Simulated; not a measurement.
# Ni2F10Mn2, r2SCAN: a self-consistent calculation at fixed positions

Program: an electronic-structure code (development build), plane waves with its own PAW datasets. The cell is a known structure type with other elements put in, at an estimated volume. It was generated, and needn't be a real material.

## Input

Lengths are in Å, energies in eV and positions fractional. Keys for the starting density, mixing and convergence are left out.

```yaml
crystal:
  lattice:
    - [-9.4566751, 0.0, 0.0]
    - [0.0, 0.0, 3.54873144]
    - [0.0, 4.8819835, 1.77436572]
  atoms:
    - { symbol: Ni, position: [0.75, 0.818, 0.408] }
    - { symbol: Ni, position: [0.25, 0.226, 0.592] }
    - { symbol: F, position: [0.885, 0.721, 0.658] }
    - { symbol: F, position: [0.115, 0.379, 0.342] }
    - { symbol: F, position: [0.615, 0.721, 0.658] }
    - { symbol: F, position: [0.385, 0.379, 0.342] }
    - { symbol: F, position: [0.75, 0.286, 0.392] }
    - { symbol: F, position: [0.25, 0.678, 0.608] }
    - { symbol: F, position: [0.888, 0.938, 0.124] }
    - { symbol: F, position: [0.112, 0.062, 0.876] }
    - { symbol: F, position: [0.612, 0.938, 0.124] }
    - { symbol: F, position: [0.388, 0.062, 0.876] }
    - { symbol: Mn, position: [0.0, 0.499, 0.0] }
    - { symbol: Mn, position: [0.5, 0.499, 0.0] }
kpoints:
  mp_grid: { grid: [2, 5, 4], shift: [0.5, 0.5, 0.5] }
magnetization:
  spin_polarized: false
scf:
  occupations: { method: fermi_dirac }
  lower_state_search: "off"
hamiltonian:
  pseudopotentials: { kind: paw }
  xc: r2scan
basis:
  ecutwfc: 500
```

## Result

- Free energy: -27590.4728 eV per cell, -1970.7481 eV per atom (its zero depends on the PAW datasets)
- Energy extrapolated to zero smearing: -27590.2118 eV per cell
- Valence electrons: 136
- k-points at the start of the run: 10
- Spin: not polarised

Electrons near each atom are the smooth valence density's integral over a sphere (radii in Å: Ni 1.38, F 0.96, Mn 1.40). The spheres may overlap, only waves up to 11 Å⁻¹ are summed, and the values aren't ionic charges.

| Atom | Electrons |
|---|---|
| Ni 1 | 19.66 |
| Ni 2 | 19.66 |
| F 3 | 6.77 |
| F 4 | 6.77 |
| F 5 | 6.77 |
| F 6 | 6.77 |
| F 7 | 6.89 |
| F 8 | 6.89 |
| F 9 | 6.73 |
| F 10 | 6.73 |
| F 11 | 6.73 |
| F 12 | 6.73 |
| Mn 13 | 14.16 |
| Mn 14 | 14.16 |

Long-wave Fourier components of the smooth valence density, as its integral over the cell times exp(-iG·r), in electrons:

| h k l | d, Å | Re | Im |
|---|---|---|---|
| 0 0 1 | 4.882 | -7.06 | 0.00 |
| 2 0 0 | 4.728 | -11.7 | 0.00 |
| 1 0 1 | 4.338 | 21.9 | 0.00 |
| 1 0 -1 | 4.338 | -21.9 | 0.00 |
| 2 0 1 | 3.397 | 55.3 | 0.00 |
| 2 0 -1 | 3.397 | 55.3 | 0.00 |
| 0 1 0 | 3.335 | -6.73 | 1.74 |
| 0 1 1 | 3.335 | -6.73 | 1.74 |
| 1 1 0 | 3.145 | -33.2 | 8.81 |
| 1 -1 0 | 3.145 | 33.2 | 8.81 |
| 1 1 1 | 3.145 | 33.2 | -8.81 |
| 1 -1 -1 | 3.145 | -33.2 | -8.81 |
| 2 1 0 | 2.725 | -21.2 | 1.65 |
| 2 -1 0 | 2.725 | -21.2 | -1.65 |

This state isn't known to be the ground state.
